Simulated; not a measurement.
# Nb4Rh4Ge4, BLYP: a self-consistent calculation at fixed positions

Program: an electronic-structure code (development build), plane waves with its own PAW datasets. The cell is a known structure type with other elements put in, then strained and with its atoms displaced. It was generated, and needn't be a real material.

## Input

Lengths are in Å, energies in eV and positions fractional. Keys for the starting density, mixing and convergence are left out.

```yaml
crystal:
  lattice:
    - [6.267441, -0.00028, -0.000612]
    - [-0.000167, 3.729601, 0.000552]
    - [-0.000702, 0.001064, 7.191274]
  atoms:
    - { symbol: Nb, position: [0.019101, 0.257437, 0.163776] }
    - { symbol: Nb, position: [0.482972, 0.749758, 0.664863] }
    - { symbol: Nb, position: [0.535175, 0.220868, 0.329836] }
    - { symbol: Nb, position: [0.975189, 0.753516, 0.827482] }
    - { symbol: Rh, position: [0.144599, 0.233348, 0.564598] }
    - { symbol: Rh, position: [0.354298, 0.778465, 0.069132] }
    - { symbol: Rh, position: [0.656439, 0.243597, 0.944315] }
    - { symbol: Rh, position: [0.855652, 0.742845, 0.442291] }
    - { symbol: Ge, position: [0.777458, 0.271846, 0.637462] }
    - { symbol: Ge, position: [0.72694, 0.761211, 0.131217] }
    - { symbol: Ge, position: [0.278093, 0.26895, 0.866528] }
    - { symbol: Ge, position: [0.239471, 0.761604, 0.369135] }
kpoints:
  mp_grid: { grid: [3, 5, 3], shift: [0.0, 0.5, 0.0] }
magnetization:
  spin_polarized: false
scf:
  occupations: { method: fermi_dirac }
  lower_state_search: "off"
hamiltonian:
  pseudopotentials: { kind: paw }
  xc: blyp
basis:
  ecutwfc: 420
```

## Result

- Free energy: -61151.4288 eV per cell, -5095.9524 eV per atom (its zero depends on the PAW datasets)
- Energy extrapolated to zero smearing: -61151.3408 eV per cell
- Valence electrons: 176
- k-points at the start of the run: 23
- Spin: not polarised

Electrons near each atom are the smooth valence density's integral over a sphere (radii in Å: Nb 1.40, Rh 1.40, Ge 1.40). The spheres may overlap, only waves up to 11 Å⁻¹ are summed, and the values aren't ionic charges.

| Atom | Electrons |
|---|---|
| Nb 1 | 11.51 |
| Nb 2 | 11.55 |
| Nb 3 | 11.58 |
| Nb 4 | 11.56 |
| Rh 5 | 16.84 |
| Rh 6 | 16.86 |
| Rh 7 | 16.90 |
| Rh 8 | 16.85 |
| Ge 9 | 14.08 |
| Ge 10 | 14.10 |
| Ge 11 | 13.90 |
| Ge 12 | 13.97 |

Long-wave Fourier components of the smooth valence density, as the integral over the cell of the density times exp(-iG·r), in electrons:

| h k l | d, Å | Re | Im |
|---|---|---|---|
| 0 0 1 | 7.191 | 0.02 | 0.01 |
| 1 0 0 | 6.267 | 0.10 | 2.12 |
| 1 0 -1 | 4.725 | -16.0 | -1.23 |
| 1 0 1 | 4.724 | -16.4 | 3.11 |
| 0 1 0 | 3.730 | 3.59 | 0.15 |
| 0 0 2 | 3.596 | 13.9 | -2.93 |
| 0 1 1 | 3.311 | 22.7 | -5.53 |
| 0 1 -1 | 3.310 | -20.7 | 2.26 |
| 1 -1 0 | 3.205 | -3.54 | -0.92 |
| 1 1 0 | 3.205 | -1.78 | -3.92 |
| 2 0 0 | 3.134 | -23.6 | 2.12 |
| 1 0 -2 | 3.119 | -10.0 | 1.30 |
| 1 0 2 | 3.119 | 11.2 | 0.05 |
| 1 -1 -1 | 2.928 | -5.17 | -1.67 |

This state isn't known to be the ground state.
